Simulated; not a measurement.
# CH4, r2SCAN: a self-consistent calculation at fixed positions

Program: an electronic-structure code (development build), plane waves with its own PAW datasets. The system is an isolated atom, molecule or cluster in a periodic box.

## Input

Lengths are in Å, energies in eV and positions fractional. Keys for the starting density, mixing and convergence are left out.

```yaml
crystal:
  lattice:
    - [12.164581, 0.0, 0.0]
    - [0.0, 11.877417, 0.0]
    - [0.0, 0.0, 11.99902]
  atoms:
    - { symbol: C, position: [0.508549294, 0.512068832, 0.4779987] }
    - { symbol: H, position: [0.508225202, 0.439522666, 0.435068386] }
    - { symbol: H, position: [0.570852948, 0.558813077, 0.437863313] }
    - { symbol: H, position: [0.520588455, 0.489198049, 0.564931614] }
    - { symbol: H, position: [0.429147052, 0.560477334, 0.467069943] }
kpoints:
  mp_grid: { grid: [1, 1, 1], shift: [0.0, 0.0, 0.0] }
magnetization:
  spin_polarized: false
scf:
  occupations: { method: gaussian, width: 0.0227 }
  lower_state_search: "off"
hamiltonian:
  pseudopotentials: { kind: paw }
  xc: r2scan
basis:
  ecutwfc: 500
```

## Result

- Free energy: -316.4200 eV per cell, -63.2840 eV per atom (its zero depends on the PAW datasets)
- Energy extrapolated to zero smearing: -316.4200 eV per cell
- Valence electrons: 8
- k-points at the start of the run: 1
- Spin: not polarised

Electrons near each atom are the smooth valence density's integral over a sphere (radii in Å: C 1.06, H 0.66). The spheres may overlap, only waves up to 11 Å⁻¹ are summed, and the values aren't ionic charges.

| Atom | Electrons |
|---|---|
| C 1 | 4.70 |
| H 2 | 1.00 |
| H 3 | 0.92 |
| H 4 | 0.87 |
| H 5 | 0.82 |

Long-wave Fourier components of the smooth valence density, as its integral over the cell times exp(-iG·r), in electrons:

| h k l | d, Å | Re | Im |
|---|---|---|---|
| 1 0 0 | 12.165 | -7.57 | 0.38 |
| 0 0 1 | 11.999 | -7.48 | -1.10 |
| 0 1 0 | 11.877 | -7.55 | 0.58 |
| 1 0 1 | 8.543 | 7.14 | 0.68 |
| 1 0 -1 | 8.543 | 7.02 | -1.35 |
| 1 1 0 | 8.498 | 7.15 | -0.87 |
| 1 -1 0 | 8.498 | 7.14 | 0.14 |
| 0 1 1 | 8.441 | 7.18 | 0.44 |
| 0 1 -1 | 8.441 | 6.95 | -1.57 |
| 1 1 1 | 6.935 | -6.86 | -0.10 |
| 1 1 -1 | 6.935 | -6.55 | 1.73 |
| 1 -1 1 | 6.935 | -6.64 | -1.12 |
| 1 -1 -1 | 6.935 | -6.73 | 0.79 |
| 2 0 0 | 6.082 | 6.42 | -0.69 |

This state isn't known to be the ground state.
